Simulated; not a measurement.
# O6V2B2, PBE: a self-consistent calculation at fixed positions

Program: an electronic-structure code (development build), plane waves with its own PAW datasets. The cell is a slab in vacuum. It was generated, and needn't be a real material.

## Input

Lengths are in Å, energies in eV and positions fractional. Keys for the starting density, mixing and convergence are left out.

```yaml
crystal:
  lattice:
    - [4.252751, 0.0, 0.0]
    - [2.268863, -4.036509, 0.0]
    - [0.0, 0.0, 20.68003685]
  atoms:
    - { symbol: O, position: [0.205767, 0.901135, 0.41102441] }
    - { symbol: O, position: [0.91031, 0.498614, 0.41323151] }
    - { symbol: O, position: [0.502088, 0.20892, 0.41304341] }
    - { symbol: O, position: [0.554974, 0.816612, 0.53138098] }
    - { symbol: O, position: [0.828233, 0.22667, 0.53043367] }
    - { symbol: O, position: [0.24849, 0.516507, 0.53100327] }
    - { symbol: V, position: [0.880022, 0.86158, 0.47012986], spin: 0.07 }
    - { symbol: V, position: [0.214403, 0.187814, 0.58897559], spin: -0.07 }
    - { symbol: B, position: [0.207511, 0.203307, 0.41209004] }
    - { symbol: B, position: [0.544547, 0.517396, 0.53004686] }
kpoints:
  mp_grid: { grid: [5, 5, 1], shift: [0.5, 0.5, 0.0] }
magnetization:
  spin_polarized: true
scf:
  occupations: { method: fermi_dirac, width: 0.03 }
  lower_state_search: "off"
hamiltonian:
  pseudopotentials: { kind: paw }
  xc: pbe
efield:
  axis: 3
  dipole_correction: true
  amplitude: 0.119
basis:
  ecutwfc: 420
```

## Result

- Free energy: -9542.6315 eV per cell, -954.2631 eV per atom (its zero depends on the PAW datasets)
- Valence electrons: 68
- Spin: collinear
- Total spin moment of the cell: about -4.0 μB

Electrons near each atom are the smooth valence density's integral over a sphere (radii in Å: O 0.95, V 1.40, B 1.15). The spheres may overlap, only waves up to 11 Å⁻¹ are summed, and the values aren't ionic charges. The spin moments are the program's own, from other spheres that don't overlap.

| Atom | Electrons | Spin moment, μB |
|---|---|---|
| O 1 | 5.76 | 0.06 |
| O 2 | 5.81 | 0.06 |
| O 3 | 5.90 | 0.04 |
| O 4 | 5.91 | 0.01 |
| O 5 | 6.01 | 0.01 |
| O 6 | 6.04 | 0.01 |
| V 7 | 12.80 | -0.76 |
| V 8 | 12.23 | -2.03 |
| B 9 | 5.95 | 0.00 |
| B 10 | 6.17 | -0.01 |

Long-wave Fourier components of the smooth valence density, as the integral over the cell of the density times exp(-iG·r), in electrons:

| h k l | d, Å | Re | Im |
|---|---|---|---|
| 0 0 1 | 20.680 | -61.7 | -2.60 |
| 0 0 2 | 10.340 | 44.9 | 4.05 |
| 0 0 3 | 6.893 | -23.3 | -3.48 |
| 0 0 4 | 5.170 | 3.51 | 0.75 |
| 0 0 5 | 4.136 | 9.76 | 3.35 |
| 0 1 0 | 4.037 | 6.79 | -5.00 |
| 0 1 1 | 3.962 | -1.77 | 2.83 |
| 0 1 -1 | 3.962 | -10.3 | 3.63 |
| 1 1 0 | 3.817 | -7.95 | 1.18 |
| 0 1 2 | 3.760 | -3.37 | 2.46 |
| 0 1 -2 | 3.760 | 11.3 | 0.24 |
| 1 1 1 | 3.753 | 10.3 | -4.17 |
| 1 1 -1 | 3.753 | 2.51 | -0.10 |
| 1 0 0 | 3.707 | 6.03 | -4.83 |

This state isn't known to be the ground state.
